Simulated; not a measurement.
# Sr2I7BrLa2, PBE: a self-consistent calculation at fixed positions

Program: an electronic-structure code (development build), plane waves with its own PAW datasets. The cell is a crystal's, with a point defect. It was generated, and needn't be a real material.

## Input

Lengths are in Å, energies in eV and positions fractional. Keys for the starting density, mixing and convergence are left out.

```yaml
crystal:
  lattice:
    - [-1.541246, -0.008325, 8.251162]
    - [7.07617, -0.005018, 0.03287]
    - [2.762442, 7.127104, 4.133728]
  atoms:
    - { symbol: Sr, position: [0.390082, 0.638124, 0.185129] }
    - { symbol: Sr, position: [0.621812, 0.312674, 0.756931] }
    - { symbol: I, position: [0.38566, 0.65188, 0.841731] }
    - { symbol: I, position: [0.778586, 0.927194, 0.852518] }
    - { symbol: I, position: [0.645938, 0.380198, 0.114962] }
    - { symbol: I, position: [0.225504, 0.980473, 0.133716] }
    - { symbol: I, position: [0.918687, 0.362029, 0.361237] }
    - { symbol: I, position: [0.684821, 0.741929, 0.33991] }
    - { symbol: I, position: [0.040539, 0.661768, 0.672494] }
    - { symbol: Br, position: [0.336337, 0.248754, 0.579424] }
    - { symbol: La, position: [0.994725, 0.79654, 0.011757] }
    - { symbol: La, position: [0.99129, 0.262089, 0.03474] }
kpoints:
  mp_grid: { grid: [3, 3, 3], shift: [0.0, 0.5, 0.0] }
magnetization:
  spin_polarized: true
scf:
  occupations: { method: fermi_dirac }
hamiltonian:
  pseudopotentials: { kind: paw }
  xc: pbe
total_charge: 1
basis:
  ecutwfc: 420
```

## Result

- Free energy: -74986.3897 eV per cell, -6248.8658 eV per atom (its zero depends on the PAW datasets)
- Energy extrapolated to zero smearing: -74986.3520 eV per cell
- Valence electrons: 167
- k-points at the start of the run: 14
- Spin: collinear, with every site's spin moment under 0.01 μB

Electrons near each atom are the smooth valence density's integral over a sphere (radii in Å: Sr 1.40, I 1.40, Br 1.40, La 1.40). The spheres may overlap, only waves up to 11 Å⁻¹ are summed, and the values aren't ionic charges.

| Atom | Electrons |
|---|---|
| Sr 1 | 8.09 |
| Sr 2 | 7.96 |
| I 3 | 15.16 |
| I 4 | 15.25 |
| I 5 | 15.21 |
| I 6 | 15.25 |
| I 7 | 15.18 |
| I 8 | 15.20 |
| I 9 | 15.13 |
| Br 10 | 6.02 |
| La 11 | 8.42 |
| La 12 | 8.22 |

Long-wave Fourier components of the smooth valence density, as its integral over the cell times exp(-iG·r), in electrons:

| h k l | d, Å | Re | Im |
|---|---|---|---|
| 1 0 0 | 7.154 | 8.53 | 15.7 |
| 1 0 1 | 7.140 | 1.40 | -3.51 |
| 0 0 1 | 7.134 | 29.7 | -6.53 |
| 0 1 0 | 6.261 | -15.9 | 19.2 |
| 0 1 1 | 6.252 | 1.05 | 7.01 |
| 1 -1 0 | 5.865 | -0.73 | -4.84 |
| 1 1 1 | 4.907 | -16.0 | 1.89 |
| 1 -1 -1 | 4.531 | 14.9 | 2.65 |
| 1 -1 1 | 4.530 | -1.43 | -5.83 |
| 2 0 1 | 4.129 | -16.2 | 9.90 |
| 1 0 -1 | 4.125 | -12.3 | -5.12 |
| 1 0 2 | 4.117 | -19.0 | -8.06 |
| 1 1 0 | 4.048 | 16.4 | -7.32 |
| 1 1 2 | 4.038 | -2.43 | -21.7 |

This state isn't known to be the ground state.
